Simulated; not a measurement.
# Rb2Br6W, PBE: a self-consistent calculation at fixed positions

Program: an electronic-structure code (development build), plane waves with its own PAW datasets. The cell is strained, with displaced atoms. It was generated, and needn't be a real material.

## Input

Lengths are in Å, energies in eV and positions fractional. Keys for the starting density, mixing and convergence are left out.

```yaml
crystal:
  lattice:
    - [0.074495, 5.413826, 5.608553]
    - [5.308944, 0.212753, 5.470295]
    - [5.374864, 5.341487, 0.146833]
  atoms:
    - { symbol: Rb, position: [0.250265, 0.228511, 0.274674] }
    - { symbol: Rb, position: [0.755219, 0.745187, 0.758026] }
    - { symbol: Br, position: [0.767602, 0.229474, 0.248706] }
    - { symbol: Br, position: [0.236959, 0.756638, 0.253981] }
    - { symbol: Br, position: [0.233145, 0.764582, 0.760124] }
    - { symbol: Br, position: [0.772243, 0.243275, 0.742881] }
    - { symbol: Br, position: [0.244898, 0.238433, 0.757432] }
    - { symbol: Br, position: [0.77271, 0.771334, 0.217111] }
    - { symbol: W, position: [0.999508, 0.022906, 0.985533] }
kpoints:
  mp_grid: { grid: [3, 3, 3], shift: [0.5, 0.0, 0.0] }
magnetization:
  spin_polarized: false
scf:
  occupations: { method: fermi_dirac }
  lower_state_search: "off"
hamiltonian:
  pseudopotentials: { kind: paw }
  xc: pbe
basis:
  ecutwfc: 420
```

## Result

- Free energy: -33627.8333 eV per cell, -3736.4259 eV per atom (its zero depends on the PAW datasets)
- Energy extrapolated to zero smearing: -33627.6793 eV per cell
- Valence electrons: 74
- k-points at the start of the run: 14
- Spin: not polarised

Electrons near each atom are the smooth valence density's integral over a sphere (radii in Å: Rb 1.40, Br 1.40, W 1.40). The spheres may overlap, only waves up to 11 Å⁻¹ are summed, and the values aren't ionic charges.

| Atom | Electrons |
|---|---|
| Rb 1 | 7.43 |
| Rb 2 | 7.43 |
| Br 3 | 6.12 |
| Br 4 | 6.08 |
| Br 5 | 6.11 |
| Br 6 | 6.13 |
| Br 7 | 6.11 |
| Br 8 | 6.10 |
| W 9 | 12.22 |

Long-wave Fourier components of the smooth valence density, as its integral over the cell times exp(-iG·r), in electrons:

| h k l | d, Å | Re | Im |
|---|---|---|---|
| 1 1 1 | 6.339 | 13.1 | -0.57 |
| 1 0 0 | 6.219 | 15.4 | -0.11 |
| 0 0 1 | 6.114 | 12.3 | 1.16 |
| 0 1 0 | 6.010 | 15.1 | -1.48 |
| 1 1 0 | 5.460 | 8.56 | -1.68 |
| 0 1 1 | 5.303 | 8.35 | 0.41 |
| 1 0 1 | 5.264 | 8.27 | 2.79 |
| 2 1 1 | 3.894 | 11.8 | -0.24 |
| 1 2 1 | 3.805 | 11.5 | -1.18 |
| 1 0 -1 | 3.803 | 11.6 | 0.68 |
| 1 1 2 | 3.787 | 11.3 | -0.14 |
| 0 1 -1 | 3.693 | 11.0 | 1.12 |
| 1 -1 0 | 3.688 | 11.4 | 0.47 |
| 2 2 1 | 3.331 | 7.95 | -1.40 |

This state isn't known to be the ground state.
